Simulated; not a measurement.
# BaNiY2O5, PBE: a self-consistent calculation at fixed positions

Program: an electronic-structure code (development build), plane waves with its own PAW datasets. The cell matches entry 2002505 of the Crystallography Open Database, at 0.980 times its volume per atom.

## Input

Lengths are in Å, energies in eV and positions fractional. Keys for the starting density, mixing and convergence are left out.

```yaml
crystal:
  lattice:
    - [-1.86759687, 2.86187744, 5.61952501]
    - [1.86759687, -2.86187744, 5.61952501]
    - [1.86759687, 2.86187744, -5.61952501]
  atoms:
    - { symbol: Ba, position: [0.0, 0.0, 0.0] }
    - { symbol: Ni, position: [0.5, 0.5, 0.0] }
    - { symbol: "Y", position: [0.7025, 0.2025, 0.5] }
    - { symbol: "Y", position: [0.2975, 0.7975, 0.5] }
    - { symbol: O, position: [0.111, 0.3512, 0.7598] }
    - { symbol: O, position: [0.5914, 0.3512, 0.2402] }
    - { symbol: O, position: [0.889, 0.6488, 0.2402] }
    - { symbol: O, position: [0.4086, 0.6488, 0.7598] }
    - { symbol: O, position: [0.5, 0.0, 0.5] }
kpoints:
  mp_grid: { grid: [4, 5, 6], shift: [0.5, 0.0, 0.0] }
magnetization:
  spin_polarized: true
scf:
  occupations: { method: fermi_dirac }
hamiltonian:
  pseudopotentials: { kind: paw }
  xc: pbe
basis:
  ecutwfc: 420
```

## Result

- Free energy: -22335.5167 eV per cell, -2481.7241 eV per atom (its zero depends on the PAW datasets)
- Energy extrapolated to zero smearing: -22335.4958 eV per cell
- Valence electrons: 80
- k-points at the start of the run: 60
- Spin: collinear
- Total spin moment of the cell: about 1.8 μB

Electrons near each atom are the smooth valence density's integral over a sphere (radii in Å: Ba 1.40, Ni 1.38, Y 1.40, O 0.95). The spheres may overlap, only waves up to 11 Å⁻¹ are summed, and the values aren't ionic charges. The spin moments are the program's own, from other spheres that don't overlap.

| Atom | Electrons | Spin moment, μB |
|---|---|---|
| Ba 1 | 7.38 | 0.00 |
| Ni 2 | 18.14 | 1.37 |
| Y 3 | 9.10 | 0.01 |
| Y 4 | 9.10 | 0.01 |
| O 5 | 5.68 | 0.07 |
| O 6 | 5.68 | 0.07 |
| O 7 | 5.68 | 0.07 |
| O 8 | 5.68 | 0.07 |
| O 9 | 5.82 | 0.07 |

Long-wave Fourier components of the smooth valence density, as its integral over the cell times exp(-iG·r), in electrons:

| h k l | d, Å | Re | Im |
|---|---|---|---|
| 1 1 -1 | 5.620 | 8.32 | 0.00 |
| 0 1 -1 | 5.100 | -20.6 | 0.00 |
| 1 0 0 | 5.100 | -20.6 | 0.00 |
| 0 1 0 | 3.545 | -13.2 | 0.00 |
| 1 0 -1 | 3.545 | -13.2 | 0.00 |
| 1 2 -2 | 3.135 | -4.91 | 0.00 |
| 2 1 -1 | 3.135 | -4.91 | 0.00 |
| 0 0 1 | 3.128 | 2.70 | 0.00 |
| 1 -1 0 | 3.128 | 2.70 | 0.00 |
| 1 -1 1 | 2.862 | 13.1 | 0.00 |
| 2 2 -2 | 2.810 | 9.69 | 0.00 |
| 0 2 -1 | 2.733 | 19.1 | 0.00 |
| 1 1 0 | 2.733 | 19.1 | 0.00 |
| 1 1 -2 | 2.733 | 19.1 | 0.00 |

This state isn't known to be the ground state.
